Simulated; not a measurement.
# Pr4Pd4Sn4, r2SCAN: a self-consistent calculation at fixed positions

Program: an electronic-structure code (development build), plane waves with its own PAW datasets. The cell is a slab in vacuum. It was generated, and needn't be a real material.

## Input

Lengths are in Å, energies in eV and positions fractional. Keys for the starting density, mixing and convergence are left out.

```yaml
crystal:
  lattice:
    - [4.706023, 0.0, 0.0]
    - [-0.362497, -7.669459, 0.0]
    - [0.0, 0.0, 20.074473]
  atoms:
    - { symbol: Pr, position: [0.229023, 0.997405, 0.34007] }
    - { symbol: Pr, position: [0.754121, 0.49089, 0.134475] }
    - { symbol: Pr, position: [0.228195, 0.490378, 0.372274] }
    - { symbol: Pr, position: [0.741182, 0.998989, 0.177222] }
    - { symbol: Pd, position: [0.251205, 0.200221, 0.095608] }
    - { symbol: Pd, position: [0.75197, 0.293504, 0.289483] }
    - { symbol: Pd, position: [0.236841, 0.692958, 0.221938] }
    - { symbol: Pd, position: [0.771686, 0.799398, 0.023948] }
    - { symbol: Sn, position: [0.228163, 0.307533, 0.216716] }
    - { symbol: Sn, position: [0.743792, 0.191115, 0.021003] }
    - { symbol: Sn, position: [0.257423, 0.789245, 0.094105] }
    - { symbol: Sn, position: [0.740995, 0.697588, 0.294148] }
kpoints:
  mp_grid: { grid: [4, 3, 1], shift: [0.0, 0.0, 0.0] }
magnetization:
  spin_polarized: false
scf:
  occupations: { method: cold, width: 0.0183 }
hamiltonian:
  pseudopotentials: { kind: paw }
  xc: r2scan
basis:
  ecutwfc: 500
```

## Result

- Free energy: -79889.6350 eV per cell, -6657.4696 eV per atom (its zero depends on the PAW datasets)
- Energy extrapolated to zero smearing: -79889.6362 eV per cell
- Valence electrons: 180
- k-points at the start of the run: 7
- Spin: not polarised

Electrons near each atom are the smooth valence density's integral over a sphere (radii in Å: Pr 1.40, Pd 1.40, Sn 1.40). The spheres may overlap, only waves up to 11 Å⁻¹ are summed, and the values aren't ionic charges.

| Atom | Electrons |
|---|---|
| Pr 1 | 10.31 |
| Pr 2 | 10.35 |
| Pr 3 | 10.36 |
| Pr 4 | 10.33 |
| Pd 5 | 17.31 |
| Pd 6 | 17.25 |
| Pd 7 | 17.33 |
| Pd 8 | 17.14 |
| Sn 9 | 12.44 |
| Sn 10 | 12.14 |
| Sn 11 | 12.30 |
| Sn 12 | 12.36 |

Long-wave Fourier components of the smooth valence density, as its integral over the cell times exp(-iG·r), in electrons:

| h k l | d, Å | Re | Im |
|---|---|---|---|
| 0 0 1 | 20.075 | 53.8 | -125 |
| 0 0 2 | 10.037 | -28.6 | -31.6 |
| 0 1 0 | 7.670 | -0.98 | -0.94 |
| 0 1 1 | 7.164 | 13.5 | 11.5 |
| 0 1 -1 | 7.164 | 18.1 | -7.32 |
| 0 0 3 | 6.691 | 24.2 | -7.60 |
| 0 1 2 | 6.094 | 19.3 | -6.60 |
| 0 1 -2 | 6.094 | 19.1 | 12.1 |
| 0 1 3 | 5.042 | 4.51 | -10.6 |
| 0 1 -3 | 5.042 | 8.54 | 13.8 |
| 0 0 4 | 5.019 | 8.98 | -34.2 |
| 1 0 0 | 4.701 | 5.36 | 0.36 |
| 1 0 1 | 4.577 | -9.76 | 8.41 |
| 1 0 -1 | 4.577 | 10.3 | 15.8 |

This state isn't known to be the ground state.
